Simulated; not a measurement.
# Ba2Au4S4, r2SCAN: a self-consistent calculation at fixed positions

Program: an electronic-structure code (development build), plane waves with its own PAW datasets. The cell is a known structure type with other elements put in, at an estimated volume, with no exact symmetry. It was generated, and needn't be a real material.

## Input

Lengths are in Å, energies in eV and positions fractional. Keys for the starting density, mixing and convergence are left out.

```yaml
crystal:
  lattice:
    - [0.02247478, 6.58945204, 0.00549802]
    - [6.53742014, 0.02247478, -0.0050053]
    - [3.28495627, 3.30046188, -6.59760092]
  atoms:
    - { symbol: Ba, position: [0.37333, 0.625678, 0.76014] }
    - { symbol: Ba, position: [0.600166, 0.376154, 0.262853] }
    - { symbol: Au, position: [0.992311, 0.484449, 0.506055] }
    - { symbol: Au, position: [0.499622, 0.995086, 0.996259] }
    - { symbol: Au, position: [0.004168, 0.010403, 0.495764] }
    - { symbol: Au, position: [0.99426, 0.996387, 0.993266] }
    - { symbol: S, position: [0.121274, 0.379628, 0.251811] }
    - { symbol: S, position: [0.386326, 0.140077, 0.720352] }
    - { symbol: S, position: [0.871229, 0.620936, 0.753213] }
    - { symbol: S, position: [0.624778, 0.85917, 0.262279] }
kpoints:
  mp_grid: { grid: [3, 3, 3], shift: [0.0, 0.0, 0.0] }
magnetization:
  spin_polarized: false
scf:
  occupations: { method: fermi_dirac, width: 0.0554 }
  lower_state_search: "off"
hamiltonian:
  pseudopotentials: { kind: paw }
  xc: r2scan
total_charge: -2
basis:
  ecutwfc: 500
```

## Result

- Free energy: -68196.7222 eV per cell, -6819.6722 eV per atom (its zero depends on the PAW datasets)
- Energy extrapolated to zero smearing: -68196.6838 eV per cell
- Valence electrons: 122
- k-points at the start of the run: 14
- Spin: not polarised

Electrons near each atom are the smooth valence density's integral over a sphere (radii in Å: Ba 1.40, Au 1.40, S 1.32). The spheres may overlap, only waves up to 11 Å⁻¹ are summed, and the values aren't ionic charges.

| Atom | Electrons |
|---|---|
| Ba 1 | 7.39 |
| Ba 2 | 7.41 |
| Au 3 | 18.02 |
| Au 4 | 17.88 |
| Au 5 | 17.98 |
| Au 6 | 17.90 |
| S 7 | 5.63 |
| S 8 | 5.42 |
| S 9 | 5.47 |
| S 10 | 5.45 |

Long-wave Fourier components of the smooth valence density, as its integral over the cell times exp(-iG·r), in electrons:

| h k l | d, Å | Re | Im |
|---|---|---|---|
| 0 0 1 | 6.598 | -1.44 | 1.25 |
| 1 0 0 | 5.899 | 22.1 | 0.45 |
| 1 0 1 | 5.891 | -23.2 | 0.91 |
| 0 1 1 | 5.861 | 23.2 | 4.91 |
| 0 1 0 | 5.854 | 22.3 | -1.71 |
| 1 1 1 | 4.657 | 0.82 | 3.30 |
| 1 -1 0 | 4.625 | 1.20 | 2.01 |
| 1 1 0 | 3.805 | -4.67 | -2.12 |
| 1 1 2 | 3.804 | 4.63 | 0.50 |
| 1 -1 -1 | 3.791 | -4.86 | 1.93 |
| 1 -1 1 | 3.783 | 4.54 | -1.25 |
| 1 0 -1 | 3.661 | -32.0 | -0.62 |
| 1 0 2 | 3.655 | 32.5 | 0.85 |
| 0 1 2 | 3.652 | 32.8 | 0.26 |

This state isn't known to be the ground state.
